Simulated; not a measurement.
# Sn4O12Ba4, PBE +U: a self-consistent calculation at fixed positions

Program: an electronic-structure code (development build), plane waves with its own PAW datasets. The cell is a crystal's, with a point defect. It was generated, and needn't be a real material.

## Input

Lengths are in Å, energies in eV and positions fractional. Keys for the starting density, mixing and convergence are left out.

```yaml
crystal:
  lattice:
    - [4.11173776, 4.11173776, 0.0]
    - [-4.11173776, 4.11173776, 0.0]
    - [0.0, 0.0, 8.22347552]
  atoms:
    - { symbol: Sn, position: [0.0, 0.0, 0.0] }
    - { symbol: Sn, position: [0.0, 0.0, 0.5] }
    - { symbol: Sn, position: [0.5, 0.5, 0.014499197] }
    - { symbol: Sn, position: [0.5, 0.5, 0.485500803] }
    - { symbol: O, position: [0.25, 0.75, 0.0] }
    - { symbol: O, position: [0.25, 0.75, 0.5] }
    - { symbol: O, position: [0.75, 0.25, 0.0] }
    - { symbol: O, position: [0.75, 0.25, 0.5] }
    - { symbol: O, position: [0.25, 0.25, 0.0] }
    - { symbol: O, position: [0.25, 0.25, 0.5] }
    - { symbol: O, position: [0.75, 0.75, 0.0] }
    - { symbol: O, position: [0.75, 0.75, 0.5] }
    - { symbol: O, position: [0.0, 0.0, 0.25] }
    - { symbol: O, position: [0.0, 0.0, 0.75] }
    - { symbol: O, position: [0.5, 0.5, 0.25] }
    - { symbol: O, position: [0.5, 0.5, 0.75], spin: 1.0 }
    - { symbol: Ba, position: [0.5, 0.0, 0.25] }
    - { symbol: Ba, position: [0.5, 0.0, 0.75] }
    - { symbol: Ba, position: [0.0, 0.5, 0.25] }
    - { symbol: Ba, position: [0.0, 0.5, 0.75] }
kpoints:
  mp_grid: { grid: [3, 3, 3], shift: [0.5, 0.5, 0.0] }
magnetization:
  spin_polarized: true
scf:
  occupations: { method: fermi_dirac }
hamiltonian:
  pseudopotentials: { kind: paw }
  xc: pbe
  hubbard:
    projectors: all-electron-ortho-atomic
    sites: [{ species: O, l: p, u_eff: 6.88 }]
basis:
  ecutwfc: 420
total_charge: 1
```

## Result

- Free energy: -54702.0293 eV per cell, -2735.1015 eV per atom (its zero depends on the PAW datasets)
- Energy extrapolated to zero smearing: -54702.0293 eV per cell
- Valence electrons: 167
- k-points at the start of the run: 14 (the crystal's symmetry wasn't imposed)
- Spin: collinear
- Total spin moment of the cell: about 1.0 μB

Electrons near each atom are the smooth valence density's integral over a sphere (radii in Å: Sn 1.40, O 0.95, Ba 1.40). The spheres may overlap, only waves up to 11 Å⁻¹ are summed, and the values aren't ionic charges. The spin moments are the program's own, from other spheres that don't overlap.

| Atom | Electrons | Spin moment, μB |
|---|---|---|
| Sn 1 | 12.63 | 0.00 |
| Sn 2 | 12.63 | 0.00 |
| Sn 3 | 12.70 | 0.00 |
| Sn 4 | 12.70 | 0.00 |
| O 5 | 5.80 | 0.01 |
| O 6 | 5.80 | 0.01 |
| O 7 | 5.80 | 0.01 |
| O 8 | 5.80 | 0.01 |
| O 9 | 5.81 | 0.00 |
| O 10 | 5.81 | 0.00 |
| O 11 | 5.81 | 0.00 |
| O 12 | 5.81 | 0.00 |
| O 13 | 5.81 | 0.00 |
| O 14 | 5.81 | 0.00 |
| O 15 | 5.91 | 0.00 |
| O 16 | 5.51 | 0.83 |
| Ba 17 | 7.35 | 0.00 |
| Ba 18 | 7.35 | 0.01 |
| Ba 19 | 7.35 | 0.00 |
| Ba 20 | 7.35 | 0.01 |

Long-wave Fourier components of the smooth valence density, as its integral over the cell times exp(-iG·r), in electrons:

| h k l | d, Å | Re | Im |
|---|---|---|---|
| 0 0 1 | 8.223 | 0.00 | -2.48 |
| 0 1 0 | 5.815 | 0.31 | 0.00 |
| 1 0 0 | 5.815 | 0.31 | 0.00 |
| 0 1 1 | 4.748 | 0.00 | 2.20 |
| 0 1 -1 | 4.748 | 0.00 | -2.20 |
| 1 0 1 | 4.748 | 0.00 | 2.20 |
| 1 0 -1 | 4.748 | 0.00 | -2.20 |
| 0 0 2 | 4.112 | 39.3 | 0.00 |
| 1 1 0 | 4.112 | 38.8 | 0.00 |
| 1 -1 0 | 4.112 | 39.0 | 0.00 |
| 1 1 1 | 3.678 | 0.00 | -2.00 |
| 1 1 -1 | 3.678 | 0.00 | 2.00 |
| 1 -1 1 | 3.678 | 0.00 | -1.86 |
| 1 -1 -1 | 3.678 | 0.00 | 1.86 |

This state isn't known to be the ground state.
